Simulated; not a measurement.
# YAsNi, PBE0 with spin-orbit coupling: a self-consistent calculation at fixed positions

Program: an electronic-structure code (development build), plane waves with its own PAW datasets. The cell is a known structure type with other elements put in, at an estimated volume. It was generated, and needn't be a real material.

## Input

Lengths are in Å, energies in eV and positions fractional. Keys for the starting density, mixing and convergence are left out.

```yaml
crystal:
  lattice:
    - [0.0, 3.006969, 3.006969]
    - [3.006969, 0.0, 3.006969]
    - [3.006969, 3.006969, 0.0]
  atoms:
    - { symbol: "Y", position: [0.5, 0.5, 0.5] }
    - { symbol: As, position: [0.0, 0.0, 0.0] }
    - { symbol: Ni, position: [0.25, 0.25, 0.25], spin: 2, spin_axis: [0.70711, 0.70711, 0.0] }
kpoints:
  mp_grid: { grid: [3, 3, 3], shift: [0, 0, 0] }
magnetization:
  noncollinear: true
  spin_orbit: true
scf:
  occupations: { method: fermi_dirac }
hamiltonian:
  pseudopotentials: { kind: paw_fr }
  xc: pbe0
basis:
  ecutwfc: 420
```

## Result

The hybrid ran on the mesh above. Its free energy and density were then corrected to a 5×5×5 mesh, by adding the change that a PBE run showed between the two meshes.

- Free energy: -14547.3646 eV per cell, -4849.1215 eV per atom (its zero depends on the PAW datasets)
- Valence electrons: 44
- k-points at the start of the run: 12
- Spin: spinor wavefunctions, with every site's spin moment under 0.01 μB

Electrons near each atom are the smooth valence density's integral over a sphere (radii in Å: Y 1.40, As 1.40, Ni 1.38). The spheres may overlap, only waves up to 11 Å⁻¹ are summed, and the values aren't ionic charges.

| Atom | Electrons |
|---|---|
| Y 1 | 9.10 |
| As 2 | 14.29 |
| Ni 3 | 18.03 |

Long-wave Fourier components of the smooth valence density, as the integral over the cell of the density times exp(-iG·r), in electrons:

| h k l | d, Å | Re | Im |
|---|---|---|---|
| 0 0 1 | 3.472 | 4.89 | -14.7 |
| 0 1 0 | 3.472 | 4.89 | -14.7 |
| 1 0 0 | 3.472 | 4.89 | -14.7 |
| 1 1 1 | 3.472 | 4.89 | 14.7 |
| 0 1 1 | 3.007 | 1.62 | 0.00 |
| 1 0 1 | 3.007 | 1.62 | 0.00 |
| 1 1 0 | 3.007 | 1.62 | 0.00 |
| 0 1 -1 | 2.126 | 21.8 | 0.00 |
| 1 0 -1 | 2.126 | 21.8 | 0.00 |
| 1 1 2 | 2.126 | 21.8 | 0.00 |
| 1 2 1 | 2.126 | 21.8 | 0.00 |
| 1 -1 0 | 2.126 | 21.8 | 0.00 |
| 2 1 1 | 2.126 | 21.8 | 0.00 |
| 0 1 2 | 1.813 | 4.12 | 9.58 |

This state isn't known to be the ground state.
